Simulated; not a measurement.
# F6AgGe, PBE: a self-consistent calculation at fixed positions

Program: an electronic-structure code (development build), plane waves with its own PAW datasets. The cell is a known structure type with other elements put in, then strained and with its atoms displaced. It was generated, and needn't be a real material.

## Input

Lengths are in Å, energies in eV and positions fractional. Keys for the starting density, mixing and convergence are left out.

```yaml
crystal:
  lattice:
    - [4.933167, 0.070121, -0.108373]
    - [-2.335392, 4.311576, 0.116922]
    - [-0.074161, -2.522063, 4.812605]
  atoms:
    - { symbol: F, position: [0.273454, 0.87862, 0.770294] }
    - { symbol: F, position: [0.741054, 0.09922, 0.221721] }
    - { symbol: F, position: [0.555828, 0.420571, 0.734414] }
    - { symbol: F, position: [0.400519, 0.533167, 0.225214] }
    - { symbol: F, position: [0.845384, 0.117477, 0.716126] }
    - { symbol: F, position: [0.154889, 0.895283, 0.285399] }
    - { symbol: Ag, position: [0.998093, 0.993129, 0.013479] }
    - { symbol: Ge, position: [0.448793, 0.018723, 0.520073] }
kpoints:
  mp_grid: { grid: [4, 5, 4], shift: [0.0, 0.5, 0.0] }
magnetization:
  spin_polarized: false
scf:
  occupations: { method: fermi_dirac }
  lower_state_search: "off"
hamiltonian:
  pseudopotentials: { kind: paw }
  xc: pbe
basis:
  ecutwfc: 420
```

## Result

- Free energy: -16731.1399 eV per cell, -2091.3925 eV per atom (its zero depends on the PAW datasets)
- Energy extrapolated to zero smearing: -16731.0839 eV per cell
- Valence electrons: 75
- k-points at the start of the run: 42
- Spin: not polarised

Electrons near each atom are the smooth valence density's integral over a sphere (radii in Å: F 0.96, Ag 1.40, Ge 1.40). The spheres may overlap, only waves up to 11 Å⁻¹ are summed, and the values aren't ionic charges.

| Atom | Electrons |
|---|---|
| F 1 | 6.74 |
| F 2 | 6.73 |
| F 3 | 6.81 |
| F 4 | 6.65 |
| F 5 | 6.69 |
| F 6 | 6.93 |
| Ag 7 | 18.43 |
| Ge 8 | 15.27 |

Long-wave Fourier components of the smooth valence density, as its integral over the cell times exp(-iG·r), in electrons:

| h k l | d, Å | Re | Im |
|---|---|---|---|
| 0 0 1 | 4.847 | 3.96 | 0.18 |
| 1 0 0 | 4.216 | -0.56 | -4.65 |
| 1 -1 0 | 4.106 | 3.37 | -3.98 |
| 0 1 -1 | 4.046 | -1.25 | 2.35 |
| 0 1 0 | 3.879 | 32.1 | -2.03 |
| 1 0 -1 | 3.702 | 25.0 | 6.69 |
| 1 -1 1 | 3.541 | 28.0 | 1.54 |
| 1 -1 -1 | 2.840 | 14.1 | 8.26 |
| 1 0 1 | 2.833 | 16.2 | -0.59 |
| 0 1 -2 | 2.664 | 19.5 | 2.63 |
| 1 1 -1 | 2.541 | 11.4 | 4.19 |
| 0 1 1 | 2.524 | 5.14 | 1.80 |
| 2 -1 0 | 2.464 | 0.18 | 5.99 |
| 1 -2 1 | 2.441 | 3.47 | 1.81 |

This state isn't known to be the ground state.
